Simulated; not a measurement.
# Cl8Au3Pd, a composed functional: a self-consistent calculation at fixed positions

Program: an electronic-structure code (development build), plane waves with its own PAW datasets. The cell is a crystal's, with a point defect. It was generated, and needn't be a real material.

## Input

Lengths are in Å, energies in eV and positions fractional. Keys for the starting density, mixing and convergence are left out.

```yaml
crystal:
  lattice:
    - [7.015271, 0.035634, 0.07591]
    - [0.225388, 6.862395, -0.148498]
    - [-1.943515, -0.609558, 6.397786]
  atoms:
    - { symbol: Cl, position: [0.295948, 0.207992, 0.164677] }
    - { symbol: Cl, position: [0.695802, 0.762405, 0.858345] }
    - { symbol: Au, position: [0.093411, 0.217409, 0.373795] }
    - { symbol: Au, position: [0.909231, 0.753056, 0.61433] }
    - { symbol: Cl, position: [0.827261, 0.264105, 0.105688] }
    - { symbol: Cl, position: [0.187882, 0.749632, 0.886211] }
    - { symbol: Cl, position: [0.385555, 0.197198, 0.646358] }
    - { symbol: Cl, position: [0.630914, 0.796752, 0.33045] }
    - { symbol: Cl, position: [0.907879, 0.283528, 0.597966] }
    - { symbol: Cl, position: [0.107352, 0.736283, 0.390207] }
    - { symbol: Au, position: [0.478564, 0.520955, 0.274448] }
    - { symbol: Pd, position: [0.516656, 0.479824, 0.739227] }
kpoints:
  mp_grid: { grid: [3, 3, 3], shift: [0.5, 0.5, 0.5] }
magnetization:
  spin_polarized: false
scf:
  occupations: { method: fermi_dirac, width: 0.0208 }
  lower_state_search: "off"
hamiltonian:
  pseudopotentials: { kind: paw }
  xc: { exchange: pbe, correlation: lda }
basis:
  ecutwfc: 420
```

## Result

- Free energy: -55535.2547 eV per cell, -4627.9379 eV per atom (its zero depends on the PAW datasets)
- Energy extrapolated to zero smearing: -55535.2476 eV per cell
- Valence electrons: 131
- k-points at the start of the run: 14
- Spin: not polarised

Electrons near each atom are the smooth valence density's integral over a sphere (radii in Å: Cl 1.28, Au 1.40, Pd 1.40). The spheres may overlap, only waves up to 11 Å⁻¹ are summed, and the values aren't ionic charges.

| Atom | Electrons |
|---|---|
| Cl 1 | 6.30 |
| Cl 2 | 6.23 |
| Au 3 | 18.10 |
| Au 4 | 17.89 |
| Cl 5 | 6.26 |
| Cl 6 | 6.23 |
| Cl 7 | 6.42 |
| Cl 8 | 6.42 |
| Cl 9 | 6.27 |
| Cl 10 | 6.22 |
| Au 11 | 17.86 |
| Pd 12 | 17.29 |

Long-wave Fourier components of the smooth valence density, as its integral over the cell times exp(-iG·r), in electrons:

| h k l | d, Å | Re | Im |
|---|---|---|---|
| 0 1 0 | 6.817 | -25.9 | 0.89 |
| 1 0 0 | 6.736 | -1.98 | -1.17 |
| 0 0 1 | 6.404 | -28.0 | -2.50 |
| 1 0 -1 | 5.458 | -1.67 | 1.63 |
| 0 1 -1 | 4.961 | 18.6 | 2.65 |
| 1 1 0 | 4.801 | 11.1 | -3.13 |
| 1 -1 0 | 4.782 | 45.3 | -2.34 |
| 1 1 -1 | 4.488 | 27.6 | -0.39 |
| 0 1 1 | 4.421 | -15.8 | -2.36 |
| 1 0 1 | 4.107 | -28.8 | 0.12 |
| 1 -1 -1 | 4.065 | -38.3 | 5.08 |
| 1 -1 1 | 3.634 | 7.70 | -0.59 |
| 1 1 1 | 3.412 | -8.68 | -1.48 |
| 0 2 0 | 3.409 | -29.6 | -4.83 |

This state isn't known to be the ground state.
